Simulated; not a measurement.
# In2Al2La, PBE: a self-consistent calculation at fixed positions

Program: an electronic-structure code (development build), plane waves with its own PAW datasets. The cell is a known structure type with other elements put in, then strained and with its atoms displaced. It was generated, and needn't be a real material.

## Input

Lengths are in Å, energies in eV and positions fractional. Keys for the starting density, mixing and convergence are left out.

```yaml
crystal:
  lattice:
    - [2.291671, 3.964774, 0.010225]
    - [-2.283345, 3.959967, 0.014324]
    - [-0.006689, 0.023132, 7.460648]
  atoms:
    - { symbol: In, position: [0.333621, 0.346427, 0.255452] }
    - { symbol: In, position: [0.673518, 0.64628, 0.722971] }
    - { symbol: Al, position: [0.363792, 0.34831, 0.638281] }
    - { symbol: Al, position: [0.656607, 0.644502, 0.366286] }
    - { symbol: La, position: [0.00488, 0.975004, 0.995905] }
kpoints:
  mp_grid: { grid: [5, 5, 3], shift: [0.0, 0.5, 0.0] }
magnetization:
  spin_polarized: false
scf:
  occupations: { method: fermi_dirac }
  lower_state_search: "off"
hamiltonian:
  pseudopotentials: { kind: paw }
  xc: pbe
basis:
  ecutwfc: 420
```

## Result

- Free energy: -18521.0704 eV per cell, -3704.2141 eV per atom (its zero depends on the PAW datasets)
- Energy extrapolated to zero smearing: -18521.0261 eV per cell
- Valence electrons: 43
- k-points at the start of the run: 38
- Spin: not polarised

Electrons near each atom are the smooth valence density's integral over a sphere (radii in Å: In 1.40, Al 1.40, La 1.40). The spheres may overlap, only waves up to 11 Å⁻¹ are summed, and the values aren't ionic charges.

| Atom | Electrons |
|---|---|
| In 1 | 11.66 |
| In 2 | 11.71 |
| Al 3 | 1.98 |
| Al 4 | 1.97 |
| La 5 | 8.17 |

Long-wave Fourier components of the smooth valence density, as its integral over the cell times exp(-iG·r), in electrons:

| h k l | d, Å | Re | Im |
|---|---|---|---|
| 0 0 1 | 7.460 | 3.65 | 0.11 |
| 1 0 0 | 3.966 | -4.54 | 0.12 |
| 1 1 0 | 3.962 | -2.76 | 0.76 |
| 0 1 0 | 3.958 | -6.56 | 0.65 |
| 0 0 2 | 3.730 | -12.3 | -2.08 |
| 1 1 1 | 3.508 | 20.1 | 1.93 |
| 1 0 1 | 3.504 | -7.49 | -0.82 |
| 0 1 1 | 3.503 | -6.18 | -0.25 |
| 1 0 -1 | 3.499 | 20.3 | -1.69 |
| 1 1 -1 | 3.490 | -8.23 | 1.47 |
| 0 1 -1 | 3.490 | 19.3 | -0.03 |
| 1 1 2 | 2.724 | 6.95 | 0.96 |
| 0 1 2 | 2.721 | 13.0 | 2.30 |
| 1 0 2 | 2.719 | 11.8 | 1.12 |

This state isn't known to be the ground state.
